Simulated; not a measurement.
# CrKP2S7, PBE: a self-consistent calculation at fixed positions

Program: an electronic-structure code (development build), plane waves with its own PAW datasets. The cell is strained, with displaced atoms. It was generated, and needn't be a real material.

## Input

Lengths are in Å, energies in eV and positions fractional. Keys for the starting density, mixing and convergence are left out.

```yaml
crystal:
  lattice:
    - [4.107209, 4.618472, -0.010815]
    - [4.095971, -4.608488, 0.001601]
    - [0.850179, 0.009115, -6.014798]
  atoms:
    - { symbol: Cr, position: [0.512649, 0.519288, 0.004594] }
    - { symbol: K, position: [0.067952, 0.899644, 0.496046] }
    - { symbol: P, position: [0.075304, 0.335474, 0.926063] }
    - { symbol: P, position: [0.662664, 0.927565, 0.04721] }
    - { symbol: S, position: [0.84684, 0.463454, 0.741535] }
    - { symbol: S, position: [0.524237, 0.195204, 0.210444] }
    - { symbol: S, position: [0.518788, 0.842984, 0.834933] }
    - { symbol: S, position: [0.138282, 0.456082, 0.166248] }
    - { symbol: S, position: [0.328315, 0.354495, 0.684342] }
    - { symbol: S, position: [0.607823, 0.690288, 0.287521] }
    - { symbol: S, position: [0.976168, 0.052464, 0.996582] }
kpoints:
  mp_grid: { grid: [3, 3, 3], shift: [0.5, 0.0, 0.5] }
magnetization:
  spin_polarized: false
scf:
  occupations: { method: fermi_dirac }
  lower_state_search: "off"
hamiltonian:
  pseudopotentials: { kind: paw }
  xc: pbe
basis:
  ecutwfc: 420
```

## Result

- Free energy: -12740.2696 eV per cell, -1158.2063 eV per atom (its zero depends on the PAW datasets)
- Energy extrapolated to zero smearing: -12740.1258 eV per cell
- Valence electrons: 75
- k-points at the start of the run: 14
- Spin: not polarised

Electrons near each atom are the smooth valence density's integral over a sphere (radii in Å: Cr 1.40, K 1.40, P 1.39, S 1.32). The spheres may overlap, only waves up to 11 Å⁻¹ are summed, and the values aren't ionic charges.

| Atom | Electrons |
|---|---|
| Cr 1 | 13.91 |
| K 2 | 7.83 |
| P 3 | 6.78 |
| P 4 | 6.44 |
| S 5 | 5.44 |
| S 6 | 5.41 |
| S 7 | 6.03 |
| S 8 | 5.88 |
| S 9 | 5.45 |
| S 10 | 5.67 |
| S 11 | 6.12 |

Long-wave Fourier components of the smooth valence density, as its integral over the cell times exp(-iG·r), in electrons:

| h k l | d, Å | Re | Im |
|---|---|---|---|
| 1 0 0 | 6.102 | -9.33 | 0.50 |
| 0 1 0 | 6.090 | -10.3 | 0.30 |
| 0 0 1 | 6.014 | 19.6 | 0.01 |
| 1 -1 0 | 4.614 | 17.0 | 6.54 |
| 1 0 1 | 4.535 | -11.6 | 8.84 |
| 0 1 1 | 4.521 | -8.85 | -6.30 |
| 0 1 -1 | 4.073 | -11.8 | -1.92 |
| 1 0 -1 | 4.070 | -13.6 | 1.10 |
| 1 1 0 | 4.061 | 5.31 | -2.35 |
| 1 -1 1 | 3.665 | 6.58 | 12.3 |
| 1 -1 -1 | 3.656 | 6.49 | 14.6 |
| 1 1 1 | 3.610 | 7.43 | -4.77 |
| 1 1 -1 | 3.165 | -1.50 | -2.46 |
| 2 0 0 | 3.051 | 18.5 | -9.58 |

This state isn't known to be the ground state.
